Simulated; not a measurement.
# Se4HgIn2, PBE: a self-consistent calculation at fixed positions

Program: an electronic-structure code (development build), plane waves with its own PAW datasets. The cell is a known structure type with other elements put in, at an estimated volume, with no exact symmetry. It was generated, and needn't be a real material.

## Input

Lengths are in Å, energies in eV and positions fractional. Keys for the starting density, mixing and convergence are left out.

```yaml
crystal:
  lattice:
    - [0.27121089, 5.69164314, 0.1568375]
    - [5.57535956, 0.27121089, 0.00584802]
    - [2.91729934, 2.82088908, -5.69881904]
  atoms:
    - { symbol: Se, position: [0.368968, 0.384036, 0.707875] }
    - { symbol: Se, position: [0.557933, 0.048886, 0.295461] }
    - { symbol: Se, position: [0.846183, 0.852791, 0.722034] }
    - { symbol: Se, position: [0.167515, 0.601016, 0.223413] }
    - { symbol: Hg, position: [0.034369, 0.996275, 0.051989] }
    - { symbol: In, position: [0.719606, 0.250171, 0.492651] }
    - { symbol: In, position: [0.515204, 0.520667, 0.974642] }
kpoints:
  mp_grid: { grid: [4, 4, 3], shift: [0.0, 0.0, 0.5] }
magnetization:
  spin_polarized: false
scf:
  occupations: { method: fermi_dirac }
  lower_state_search: "off"
hamiltonian:
  pseudopotentials: { kind: paw }
  xc: pbe
basis:
  ecutwfc: 420
```

## Result

- Free energy: -46884.6347 eV per cell, -6697.8050 eV per atom (its zero depends on the PAW datasets)
- Energy extrapolated to zero smearing: -46884.6344 eV per cell
- Valence electrons: 110
- k-points at the start of the run: 26
- Spin: not polarised

Electrons near each atom are the smooth valence density's integral over a sphere (radii in Å: Se 1.40, Hg 1.40, In 1.40). The spheres may overlap, only waves up to 11 Å⁻¹ are summed, and the values aren't ionic charges.

| Atom | Electrons |
|---|---|
| Se 1 | 15.25 |
| Se 2 | 15.02 |
| Se 3 | 15.31 |
| Se 4 | 15.54 |
| Hg 5 | 18.80 |
| In 6 | 11.79 |
| In 7 | 11.87 |

Long-wave Fourier components of the smooth valence density, as the integral over the cell of the density times exp(-iG·r), in electrons:

| h k l | d, Å | Re | Im |
|---|---|---|---|
| 0 0 1 | 5.774 | 8.39 | -4.17 |
| 1 0 0 | 5.201 | -3.63 | 1.77 |
| 0 1 1 | 5.010 | 2.82 | 4.58 |
| 0 1 0 | 5.003 | 6.46 | -2.66 |
| 1 0 1 | 4.979 | 3.63 | -17.5 |
| 1 1 1 | 4.172 | 13.1 | -11.7 |
| 1 -1 0 | 3.789 | 15.4 | 2.57 |
| 1 1 0 | 3.446 | 18.6 | 39.6 |
| 1 1 2 | 3.320 | 44.0 | -48.5 |
| 1 0 -1 | 3.269 | 18.6 | -10.2 |
| 1 -1 -1 | 3.225 | 21.7 | -41.9 |
| 0 1 2 | 3.167 | 7.27 | -11.6 |
| 0 1 -1 | 3.161 | -0.04 | 19.7 |
| 1 -1 1 | 3.114 | 26.2 | 39.2 |

This state isn't known to be the ground state.
